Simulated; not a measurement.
# Gd2Cs2Cd2Se6, PBEsol: a self-consistent calculation at fixed positions

Program: an electronic-structure code (development build), plane waves with its own PAW datasets. The cell is strained, with displaced atoms. It was generated, and needn't be a real material.

## Input

Lengths are in Å, energies in eV and positions fractional. Keys for the starting density, mixing and convergence are left out.

```yaml
crystal:
  lattice:
    - [4.287658, -0.047319, 0.015441]
    - [2.23138, -7.981054, 0.100597]
    - [-0.040258, 0.130875, -11.216881]
  atoms:
    - { symbol: Gd, position: [0.999932, 0.008106, 0.993911] }
    - { symbol: Gd, position: [0.018215, 0.991629, 0.500607] }
    - { symbol: Cs, position: [0.744462, 0.494646, 0.744151] }
    - { symbol: Cs, position: [0.323144, 0.472379, 0.26259] }
    - { symbol: Cd, position: [0.471086, 0.103957, 0.755869] }
    - { symbol: Cd, position: [0.580057, 0.914943, 0.246387] }
    - { symbol: Se, position: [0.402227, 0.223397, 0.95801] }
    - { symbol: Se, position: [0.592501, 0.756203, 0.453913] }
    - { symbol: Se, position: [0.618004, 0.749204, 0.059193] }
    - { symbol: Se, position: [0.394602, 0.233137, 0.553643] }
    - { symbol: Se, position: [0.014675, 0.868285, 0.759439] }
    - { symbol: Se, position: [0.897676, 0.125248, 0.222001] }
kpoints:
  mp_grid: { grid: [5, 3, 2], shift: [0.5, 0.0, 0.5] }
magnetization:
  spin_polarized: false
scf:
  occupations: { method: fermi_dirac }
  lower_state_search: "off"
hamiltonian:
  pseudopotentials: { kind: paw }
  xc: pbesol
basis:
  ecutwfc: 420
```

## Result

- Free energy: -78541.5590 eV per cell, -6545.1299 eV per atom (its zero depends on the PAW datasets)
- Energy extrapolated to zero smearing: -78540.6772 eV per cell
- Valence electrons: 190
- k-points at the start of the run: 15
- Spin: not polarised

Electrons near each atom are the smooth valence density's integral over a sphere (radii in Å: Gd 1.40, Cs 1.40, Cd 1.40, Se 1.40). The spheres may overlap, only waves up to 11 Å⁻¹ are summed, and the values aren't ionic charges.

| Atom | Electrons |
|---|---|
| Gd 1 | 15.88 |
| Gd 2 | 15.77 |
| Cs 3 | 6.68 |
| Cs 4 | 6.69 |
| Cd 5 | 18.92 |
| Cd 6 | 18.87 |
| Se 7 | 15.14 |
| Se 8 | 15.02 |
| Se 9 | 15.02 |
| Se 10 | 15.07 |
| Se 11 | 15.03 |
| Se 12 | 15.10 |

Long-wave Fourier components of the smooth valence density, as its integral over the cell times exp(-iG·r), in electrons:

| h k l | d, Å | Re | Im |
|---|---|---|---|
| 0 0 1 | 11.214 | 3.78 | 0.04 |
| 0 1 0 | 7.954 | 74.1 | -2.56 |
| 0 1 -1 | 6.560 | -12.1 | -3.53 |
| 0 1 1 | 6.418 | 20.7 | -3.33 |
| 0 0 2 | 5.607 | 0.74 | -4.78 |
| 0 1 -2 | 4.634 | -0.65 | 1.91 |
| 0 1 2 | 4.534 | -6.94 | 0.28 |
| 1 1 0 | 4.162 | -14.2 | 10.3 |
| 1 0 0 | 4.117 | -23.8 | 10.8 |
| 0 2 0 | 3.977 | -5.01 | -5.48 |
| 1 1 -1 | 3.918 | 21.2 | 3.40 |
| 1 1 1 | 3.886 | -19.9 | -0.15 |
| 1 0 -1 | 3.865 | -17.0 | 0.81 |
| 1 0 1 | 3.864 | 22.6 | 8.24 |

This state isn't known to be the ground state.
